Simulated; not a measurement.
# Cd4P2N10, a composed functional: a self-consistent calculation at fixed positions

Program: an electronic-structure code (development build), plane waves with its own PAW datasets. The cell is a known structure type with other elements put in, then strained and with its atoms displaced. It was generated, and needn't be a real material.

## Input

Lengths are in Å, energies in eV and positions fractional. Keys for the starting density, mixing and convergence are left out.

```yaml
crystal:
  lattice:
    - [-0.001453, 5.958069, -0.009844]
    - [5.976895, -0.001453, 0.007983]
    - [2.978392, 2.989812, -6.965561]
  atoms:
    - { symbol: Cd, position: [0.51827, 0.513438, 0.975975] }
    - { symbol: Cd, position: [0.496702, 0.015122, 0.524436] }
    - { symbol: Cd, position: [0.986994, 0.466426, 0.025825] }
    - { symbol: Cd, position: [0.493703, 0.481277, 0.499999] }
    - { symbol: P, position: [0.89056, 0.10266, 0.755941] }
    - { symbol: P, position: [0.187426, 0.927117, 0.229122] }
    - { symbol: "N", position: [0.27138, 0.757038, 0.368374] }
    - { symbol: "N", position: [0.820114, 0.845404, 0.858971] }
    - { symbol: "N", position: [0.837982, 0.810363, 0.363683] }
    - { symbol: "N", position: [0.834238, 0.308662, 0.85468] }
    - { symbol: "N", position: [0.692519, 0.219157, 0.623324] }
    - { symbol: "N", position: [0.225934, 0.705453, 0.108942] }
    - { symbol: "N", position: [0.1798, 0.160952, 0.599857] }
    - { symbol: "N", position: [0.214017, 0.241368, 0.09101] }
    - { symbol: "N", position: [0.656288, 0.36199, 0.23872] }
    - { symbol: "N", position: [0.360506, 0.591097, 0.744318] }
kpoints:
  mp_grid: { grid: [4, 4, 3], shift: [0.0, 0.0, 0.5] }
magnetization:
  spin_polarized: false
scf:
  occupations: { method: fermi_dirac }
  lower_state_search: "off"
hamiltonian:
  pseudopotentials: { kind: paw }
  xc: { exchange: { pbe: 0.54, b88: 0.46 }, correlation: pbe }
basis:
  ecutwfc: 420
```

## Result

- Free energy: -38385.6663 eV per cell, -2399.1041 eV per atom (its zero depends on the PAW datasets)
- Energy extrapolated to zero smearing: -38385.4221 eV per cell
- Valence electrons: 140
- k-points at the start of the run: 26
- Spin: not polarised

Electrons near each atom are the smooth valence density's integral over a sphere (radii in Å: Cd 1.40, P 1.39, N 1.02). The spheres may overlap, only waves up to 11 Å⁻¹ are summed, and the values aren't ionic charges.

| Atom | Electrons |
|---|---|
| Cd 1 | 18.86 |
| Cd 2 | 18.85 |
| Cd 3 | 19.08 |
| Cd 4 | 18.85 |
| P 5 | 7.74 |
| P 6 | 6.62 |
| N 7 | 5.00 |
| N 8 | 5.11 |
| N 9 | 4.41 |
| N 10 | 4.74 |
| N 11 | 4.63 |
| N 12 | 4.51 |
| N 13 | 4.85 |
| N 14 | 4.85 |
| N 15 | 4.56 |
| N 16 | 4.45 |

Long-wave Fourier components of the smooth valence density, as its integral over the cell times exp(-iG·r), in electrons:

| h k l | d, Å | Re | Im |
|---|---|---|---|
| 0 0 1 | 6.965 | 0.60 | 3.56 |
| 0 1 0 | 5.498 | -30.0 | -7.64 |
| 0 1 1 | 5.487 | -27.5 | 4.73 |
| 1 0 1 | 5.484 | 26.5 | -2.87 |
| 1 0 0 | 5.471 | -28.0 | 0.31 |
| 1 -1 0 | 4.221 | 0.10 | -0.42 |
| 1 1 1 | 4.219 | -2.59 | -8.25 |
| 0 1 -1 | 3.671 | -39.6 | -2.27 |
| 1 0 2 | 3.668 | -41.0 | -3.64 |
| 0 1 2 | 3.662 | -42.2 | -9.74 |
| 1 0 -1 | 3.656 | 39.9 | 8.36 |
| 1 -1 1 | 3.616 | -10.9 | 11.0 |
| 1 1 2 | 3.609 | -15.5 | 8.68 |
| 1 1 0 | 3.608 | 14.2 | -2.41 |

This state isn't known to be the ground state.
